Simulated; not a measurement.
# La4Ga4, LDA: a self-consistent calculation at fixed positions

Program: an electronic-structure code (development build), plane waves with its own PAW datasets. The cell is a known structure type with other elements put in, at an estimated volume. It was generated, and needn't be a real material.

## Input

Lengths are in Å, energies in eV and positions fractional. Keys for the starting density, mixing and convergence are left out.

```yaml
crystal:
  lattice:
    - [5.794232, 0.0, 0.0]
    - [0.59348, 6.17486, 0.0]
    - [1.235656, 2.30961, 5.897154]
  atoms:
    - { symbol: La, position: [0.236, 0.1484, 0.0772] }
    - { symbol: La, position: [0.764, 0.8516, 0.9228] }
    - { symbol: La, position: [0.6738, 0.3014, 0.3494] }
    - { symbol: La, position: [0.3262, 0.6986, 0.6506] }
    - { symbol: Ga, position: [0.1354, 0.244, 0.5683] }
    - { symbol: Ga, position: [0.8646, 0.756, 0.4317] }
    - { symbol: Ga, position: [0.2098, 0.6086, 0.1951] }
    - { symbol: Ga, position: [0.7902, 0.3914, 0.8049] }
kpoints:
  mp_grid: { grid: [3, 3, 3], shift: [0.0, 0.5, 0.5] }
magnetization:
  spin_polarized: false
scf:
  occupations: { method: fermi_dirac }
  lower_state_search: "off"
hamiltonian:
  pseudopotentials: { kind: paw }
  xc: lda
basis:
  ecutwfc: 420
```

## Result

- Free energy: -39136.9233 eV per cell, -4892.1154 eV per atom (its zero depends on the PAW datasets)
- Energy extrapolated to zero smearing: -39136.7848 eV per cell
- Valence electrons: 96
- k-points at the start of the run: 14
- Spin: not polarised

Electrons near each atom are the smooth valence density's integral over a sphere (radii in Å: La 1.40, Ga 1.40). The spheres may overlap, only waves up to 11 Å⁻¹ are summed, and the values aren't ionic charges.

| Atom | Electrons |
|---|---|
| La 1 | 8.25 |
| La 2 | 8.25 |
| La 3 | 8.25 |
| La 4 | 8.25 |
| Ga 5 | 12.12 |
| Ga 6 | 12.12 |
| Ga 7 | 12.13 |
| Ga 8 | 12.13 |

Long-wave Fourier components of the smooth valence density, as its integral over the cell times exp(-iG·r), in electrons:

| h k l | d, Å | Re | Im |
|---|---|---|---|
| 0 0 1 | 5.897 | -8.46 | 0.00 |
| 0 1 0 | 5.750 | -12.7 | 0.00 |
| 1 0 0 | 5.685 | 15.1 | 0.00 |
| 0 1 1 | 5.164 | 9.70 | 0.00 |
| 1 0 1 | 4.489 | -16.1 | 0.00 |
| 1 1 1 | 4.197 | 23.5 | 0.00 |
| 1 1 0 | 4.097 | -3.51 | 0.00 |
| 1 -1 0 | 3.990 | 1.33 | 0.00 |
| 1 0 -1 | 3.786 | 2.78 | 0.00 |
| 1 -1 -1 | 3.533 | -5.18 | 0.00 |
| 0 1 -1 | 3.524 | -7.19 | 0.00 |
| 0 1 2 | 3.127 | 10.7 | 0.00 |
| 1 -1 1 | 3.116 | -9.87 | 0.00 |
| 0 2 1 | 3.061 | 3.79 | 0.00 |

This state isn't known to be the ground state.
